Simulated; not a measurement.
# Tl2Bi2S4, a composed functional: a self-consistent calculation at fixed positions

Program: an electronic-structure code (development build), plane waves with its own PAW datasets. The cell is a crystal's, with a point defect. It was generated, and needn't be a real material.

## Input

Lengths are in Å, energies in eV and positions fractional. Keys for the starting density, mixing and convergence are left out.

```yaml
crystal:
  lattice:
    - [6.233635, 3.584165, 0.048341]
    - [-2.091745, 3.608183, 0.012199]
    - [2.10998, 1.238279, 7.456489]
  atoms:
    - { symbol: Tl, position: [0.01142, 0.496698, 0.50161] }
    - { symbol: Bi, position: [0.473958, 0.959263, 0.507097] }
    - { symbol: Tl, position: [0.008146, 0.984403, 0.009272] }
    - { symbol: Bi, position: [0.494216, 0.478724, 0.996106] }
    - { symbol: S, position: [0.235942, 0.471031, 0.773855] }
    - { symbol: S, position: [0.738345, 0.966818, 0.800791] }
    - { symbol: S, position: [0.267901, 0.024247, 0.219318] }
    - { symbol: S, position: [0.762385, 0.487292, 0.21935] }
kpoints:
  mp_grid: { grid: [3, 4, 3], shift: [0.0, 0.5, 0.5] }
magnetization:
  spin_polarized: false
scf:
  occupations: { method: fermi_dirac, width: 0.0246 }
  lower_state_search: "off"
hamiltonian:
  pseudopotentials: { kind: paw }
  xc: { exchange: rpw86, correlation: none }
basis:
  ecutwfc: 420
```

## Result

- Free energy: -51067.5945 eV per cell, -6383.4493 eV per atom (its zero depends on the PAW datasets)
- Energy extrapolated to zero smearing: -51067.5945 eV per cell
- Valence electrons: 80
- k-points at the start of the run: 18
- Spin: not polarised

Electrons near each atom are the smooth valence density's integral over a sphere (radii in Å: Tl 1.40, Bi 1.40, S 1.32). The spheres may overlap, only waves up to 11 Å⁻¹ are summed, and the values aren't ionic charges.

| Atom | Electrons |
|---|---|
| Tl 1 | 11.15 |
| Bi 2 | 12.53 |
| Tl 3 | 11.22 |
| Bi 4 | 12.60 |
| S 5 | 5.21 |
| S 6 | 5.22 |
| S 7 | 5.25 |
| S 8 | 5.17 |

Long-wave Fourier components of the smooth valence density, as its integral over the cell times exp(-iG·r), in electrons:

| h k l | d, Å | Re | Im |
|---|---|---|---|
| 0 0 1 | 7.440 | 4.48 | 0.20 |
| 1 0 0 | 6.817 | -3.14 | -3.82 |
| 1 0 1 | 6.081 | 0.04 | 1.49 |
| 1 0 -1 | 4.380 | -0.45 | 3.16 |
| 0 1 0 | 4.171 | -0.28 | 1.12 |
| 1 0 2 | 3.815 | -3.44 | -3.20 |
| 0 0 2 | 3.720 | 22.6 | -1.02 |
| 0 1 1 | 3.647 | -2.15 | -3.12 |
| 0 1 -1 | 3.629 | -0.37 | -2.11 |
| 1 -1 0 | 3.566 | 0.32 | -0.50 |
| 2 0 1 | 3.557 | -0.20 | -1.68 |
| 1 1 0 | 3.549 | -2.07 | -1.51 |
| 1 1 1 | 3.440 | 19.7 | 3.73 |
| 1 -1 1 | 3.439 | 20.6 | -2.93 |

This state isn't known to be the ground state.
